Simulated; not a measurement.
# RbCd4As3, PBE: a self-consistent calculation at fixed positions

Program: an electronic-structure code (development build), plane waves with its own PAW datasets. The cell is disordered. It was generated, and needn't be a real material.

## Input

Lengths are in Å, energies in eV and positions fractional. Keys for the starting density, mixing and convergence are left out.

```yaml
crystal:
  lattice:
    - [6.170196, -0.670378, 0.224583]
    - [-0.903701, 7.224893, 0.175665]
    - [-0.096034, -0.018206, 5.236393]
  atoms:
    - { symbol: Rb, position: [0.720638, 0.735394, 0.640201] }
    - { symbol: Cd, position: [0.18466, 0.363466, 0.449164] }
    - { symbol: Cd, position: [0.685782, 0.283122, 0.401446] }
    - { symbol: Cd, position: [0.422901, 0.310358, 0.931787] }
    - { symbol: Cd, position: [0.470066, 0.927832, 0.133883] }
    - { symbol: As, position: [0.159561, 0.58681, 0.995093] }
    - { symbol: As, position: [0.84991, 0.205484, 0.884441] }
    - { symbol: As, position: [0.0284, 0.967518, 0.157717] }
kpoints:
  mp_grid: { grid: [3, 3, 4], shift: [0.0, 0.0, 0.0] }
magnetization:
  spin_polarized: false
scf:
  occupations: { method: fermi_dirac }
  lower_state_search: "off"
hamiltonian:
  pseudopotentials: { kind: paw }
  xc: pbe
basis:
  ecutwfc: 420
```

## Result

- Free energy: -50852.7676 eV per cell, -6356.5959 eV per atom (its zero depends on the PAW datasets)
- Energy extrapolated to zero smearing: -50852.7081 eV per cell
- Valence electrons: 134
- k-points at the start of the run: 19
- Spin: not polarised

Electrons near each atom are the smooth valence density's integral over a sphere (radii in Å: Rb 1.40, Cd 1.40, As 1.40). The spheres may overlap, only waves up to 11 Å⁻¹ are summed, and the values aren't ionic charges.

| Atom | Electrons |
|---|---|
| Rb 1 | 7.48 |
| Cd 2 | 18.62 |
| Cd 3 | 18.68 |
| Cd 4 | 18.67 |
| Cd 5 | 18.69 |
| As 6 | 13.75 |
| As 7 | 13.84 |
| As 8 | 13.80 |

Long-wave Fourier components of the smooth valence density, as its integral over the cell times exp(-iG·r), in electrons:

| h k l | d, Å | Re | Im |
|---|---|---|---|
| 0 1 0 | 7.086 | -1.25 | -36.7 |
| 1 0 0 | 6.043 | -6.24 | -7.49 |
| 0 0 1 | 5.234 | 22.2 | -17.9 |
| 1 -1 0 | 5.230 | -11.1 | 10.6 |
| 0 1 1 | 4.268 | 19.5 | -5.64 |
| 0 1 -1 | 4.155 | 12.2 | 27.0 |
| 1 1 0 | 4.151 | 3.36 | 20.8 |
| 1 0 1 | 4.005 | -12.7 | -12.5 |
| 1 0 -1 | 3.910 | 1.71 | -15.6 |
| 1 -1 1 | 3.700 | -12.0 | 7.95 |
| 1 -1 -1 | 3.699 | -4.69 | -14.3 |
| 0 2 0 | 3.543 | -16.3 | 30.4 |
| 1 -2 0 | 3.419 | 0.28 | -4.39 |
| 1 1 1 | 3.306 | 2.38 | 8.18 |

This state isn't known to be the ground state.
